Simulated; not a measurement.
# Rh4As4, r2SCAN: a self-consistent calculation at fixed positions

Program: an electronic-structure code (development build), plane waves with its own PAW datasets. The cell matches entry 9017395 of the Crystallography Open Database, at 1.017 times its volume per atom.

## Input

Lengths are in Å, energies in eV and positions fractional. Keys for the starting density, mixing and convergence are left out.

```yaml
crystal:
  lattice:
    - [5.65185052, 0.0, 0.0]
    - [0.0, 3.60028912, 0.0]
    - [0.0, 0.0, 6.03400412]
  atoms:
    - { symbol: Rh, position: [0.05, 0.25, 0.21] }
    - { symbol: Rh, position: [0.45, 0.75, 0.71] }
    - { symbol: Rh, position: [0.55, 0.25, 0.29] }
    - { symbol: Rh, position: [0.95, 0.75, 0.79] }
    - { symbol: As, position: [0.21, 0.25, 0.58] }
    - { symbol: As, position: [0.29, 0.75, 0.08] }
    - { symbol: As, position: [0.71, 0.25, 0.92] }
    - { symbol: As, position: [0.79, 0.75, 0.42] }
kpoints:
  mp_grid: { grid: [3, 5, 3], shift: [0.5, 0.0, 0.0] }
magnetization:
  spin_polarized: false
scf:
  occupations: { method: fermi_dirac }
  lower_state_search: "off"
hamiltonian:
  pseudopotentials: { kind: paw }
  xc: r2scan
basis:
  ecutwfc: 500
```

## Result

- Free energy: -45122.8124 eV per cell, -5640.3516 eV per atom (its zero depends on the PAW datasets)
- Energy extrapolated to zero smearing: -45122.7351 eV per cell
- Valence electrons: 128
- k-points at the start of the run: 12
- Spin: not polarised

Electrons near each atom are the smooth valence density's integral over a sphere (radii in Å: Rh 1.40, As 1.40). The spheres may overlap, only waves up to 11 Å⁻¹ are summed, and the values aren't ionic charges.

| Atom | Electrons |
|---|---|
| Rh 1 | 16.61 |
| Rh 2 | 16.61 |
| Rh 3 | 16.61 |
| Rh 4 | 16.61 |
| As 5 | 14.47 |
| As 6 | 14.47 |
| As 7 | 14.47 |
| As 8 | 14.47 |

Long-wave Fourier components of the smooth valence density, as its integral over the cell times exp(-iG·r), in electrons:

| h k l | d, Å | Re | Im |
|---|---|---|---|
| 1 0 1 | 4.125 | 2.08 | 0.00 |
| 1 0 -1 | 4.125 | 2.08 | 0.00 |
| 0 1 1 | 3.092 | -22.9 | 0.00 |
| 0 1 -1 | 3.092 | 22.9 | 0.00 |
| 0 0 2 | 3.017 | -16.2 | 0.00 |
| 2 0 0 | 2.826 | -0.80 | 0.00 |
| 1 1 1 | 2.712 | 28.7 | 0.00 |
| 1 1 -1 | 2.712 | 28.7 | 0.00 |
| 1 -1 1 | 2.712 | -28.7 | 0.00 |
| 1 -1 -1 | 2.712 | -28.7 | 0.00 |
| 1 0 2 | 2.662 | -35.9 | 0.00 |
| 1 0 -2 | 2.662 | 35.9 | 0.00 |
| 2 0 1 | 2.559 | -13.0 | 0.00 |
| 2 0 -1 | 2.559 | 13.0 | 0.00 |

This state isn't known to be the ground state.
